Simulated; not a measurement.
# O6MoSr2Co, r2SCAN: a self-consistent calculation at fixed positions

Program: an electronic-structure code (development build), plane waves with its own PAW datasets. The cell is a known structure type with other elements put in, at an estimated volume. It was generated, and needn't be a real material.

## Input

Lengths are in Å, energies in eV and positions fractional. Keys for the starting density, mixing and convergence are left out.

```yaml
crystal:
  lattice:
    - [0.0, 5.588236, 0.0]
    - [5.588236, 0.0, 0.0]
    - [2.794118, 2.794118, -3.978718]
  atoms:
    - { symbol: O, position: [0.227, 0.289, 0.0] }
    - { symbol: O, position: [0.289, 0.773, 0.0] }
    - { symbol: O, position: [0.773, 0.711, 0.0] }
    - { symbol: O, position: [0.711, 0.227, 0.0] }
    - { symbol: O, position: [0.255, 0.255, 0.49] }
    - { symbol: O, position: [0.745, 0.745, 0.51] }
    - { symbol: Mo, position: [0.5, 0.5, 0.0] }
    - { symbol: Sr, position: [0.75, 0.25, 0.5] }
    - { symbol: Sr, position: [0.25, 0.75, 0.5] }
    - { symbol: Co, position: [0.0, 0.0, 0.0] }
kpoints:
  mp_grid: { grid: [4, 4, 5], shift: [0.5, 0.5, 0.0] }
magnetization:
  spin_polarized: false
scf:
  occupations: { method: fermi_dirac }
  lower_state_search: "off"
hamiltonian:
  pseudopotentials: { kind: paw }
  xc: r2scan
basis:
  ecutwfc: 500
```

## Result

- Free energy: -20629.4448 eV per cell, -2062.9445 eV per atom (its zero depends on the PAW datasets)
- Energy extrapolated to zero smearing: -20629.3876 eV per cell
- Valence electrons: 87
- k-points at the start of the run: 40
- Spin: not polarised

Electrons near each atom are the smooth valence density's integral over a sphere (radii in Å: O 0.95, Mo 1.40, Sr 1.40, Co 1.39). The spheres may overlap, only waves up to 11 Å⁻¹ are summed, and the values aren't ionic charges.

| Atom | Electrons |
|---|---|
| O 1 | 5.75 |
| O 2 | 5.74 |
| O 3 | 5.75 |
| O 4 | 5.74 |
| O 5 | 5.74 |
| O 6 | 5.74 |
| Mo 7 | 13.60 |
| Sr 8 | 8.02 |
| Sr 9 | 8.02 |
| Co 10 | 16.78 |

Long-wave Fourier components of the smooth valence density, as its integral over the cell times exp(-iG·r), in electrons:

| h k l | d, Å | Re | Im |
|---|---|---|---|
| 0 1 0 | 4.573 | 2.92 | 0.00 |
| 0 1 1 | 4.573 | 2.92 | 0.00 |
| 1 0 0 | 4.573 | 2.92 | 0.00 |
| 1 0 1 | 4.573 | 2.92 | 0.00 |
| 0 0 1 | 3.979 | 21.6 | 0.00 |
| 1 1 1 | 3.951 | 20.7 | 0.00 |
| 1 -1 0 | 3.951 | 20.7 | 0.00 |
| 1 1 0 | 2.804 | 18.2 | 0.00 |
| 1 1 2 | 2.804 | 18.2 | 0.00 |
| 1 -1 1 | 2.804 | 18.2 | 0.00 |
| 1 -1 -1 | 2.804 | 18.2 | 0.00 |
| 0 2 1 | 2.794 | 20.2 | 0.00 |
| 2 0 1 | 2.794 | 20.2 | 0.00 |
| 0 1 2 | 2.396 | 5.23 | 0.00 |

This state isn't known to be the ground state.
